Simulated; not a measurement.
# O2Se2La2Cu2, PBE +U: a self-consistent calculation at fixed positions

Program: an electronic-structure code (development build), plane waves with its own PAW datasets. The cell is a known structure type with other elements put in, then strained and with its atoms displaced. It was generated, and needn't be a real material.

## Input

Lengths are in Å, energies in eV and positions fractional. Keys for the starting density, mixing and convergence are left out.

```yaml
crystal:
  lattice:
    - [3.947038, -0.002703, -0.001224]
    - [-0.002703, 3.955262, -0.002326]
    - [-0.002609, -0.004957, 8.455653]
  atoms:
    - { symbol: O, position: [0.27621, 0.761508, 0.995957] }
    - { symbol: O, position: [0.74996, 0.264823, 0.004092] }
    - { symbol: Se, position: [0.232587, 0.235892, 0.655033] }
    - { symbol: Se, position: [0.774454, 0.772256, 0.339379] }
    - { symbol: La, position: [0.211337, 0.236486, 0.158275] }
    - { symbol: La, position: [0.744688, 0.781556, 0.841774] }
    - { symbol: Cu, position: [0.200885, 0.759447, 0.494496] }
    - { symbol: Cu, position: [0.767401, 0.258272, 0.499812] }
kpoints:
  mp_grid: { grid: [5, 5, 2], shift: [0.5, 0.0, 0.5] }
magnetization:
  spin_polarized: true
scf:
  occupations: { method: fermi_dirac, width: 0.0526 }
hamiltonian:
  pseudopotentials: { kind: paw }
  xc: pbe
  hubbard:
    projectors: all-electron-ortho-atomic
    sites:
      - { species: Cu, l: d, u_eff: 1.44 }
      - { species: O, l: p, u_eff: 2.46 }
basis:
  ecutwfc: 420
```

## Result

- Free energy: -37830.6207 eV per cell, -4728.8276 eV per atom (its zero depends on the PAW datasets)
- Energy extrapolated to zero smearing: -37830.6207 eV per cell
- Valence electrons: 104
- k-points at the start of the run: 25
- Spin: collinear, with every site's spin moment under 0.01 μB

Electrons near each atom are the smooth valence density's integral over a sphere (radii in Å: O 0.95, Se 1.40, La 1.40, Cu 1.40). The spheres may overlap, only waves up to 11 Å⁻¹ are summed, and the values aren't ionic charges.

| Atom | Electrons |
|---|---|
| O 1 | 5.74 |
| O 2 | 5.73 |
| Se 3 | 15.40 |
| Se 4 | 15.50 |
| La 5 | 8.32 |
| La 6 | 8.31 |
| Cu 7 | 19.08 |
| Cu 8 | 18.97 |

Long-wave Fourier components of the smooth valence density, as its integral over the cell times exp(-iG·r), in electrons:

| h k l | d, Å | Re | Im |
|---|---|---|---|
| 0 0 1 | 8.456 | -31.0 | -0.95 |
| 0 0 2 | 4.228 | 28.0 | 0.81 |
| 0 1 0 | 3.955 | 4.58 | -0.17 |
| 1 0 0 | 3.947 | 10.4 | 0.83 |
| 0 1 -1 | 3.584 | -12.6 | 0.43 |
| 0 1 1 | 3.581 | 10.7 | 0.32 |
| 1 0 -1 | 3.577 | -19.6 | 1.75 |
| 1 0 1 | 3.576 | 2.72 | -2.00 |
| 0 1 -2 | 2.890 | 26.2 | -1.61 |
| 0 1 2 | 2.887 | -29.0 | 0.28 |
| 1 0 -2 | 2.886 | 28.4 | 0.27 |
| 1 0 2 | 2.884 | -21.0 | -0.28 |
| 0 0 3 | 2.818 | -6.01 | -0.43 |
| 1 -1 0 | 2.796 | -8.14 | -2.84 |

This state isn't known to be the ground state.
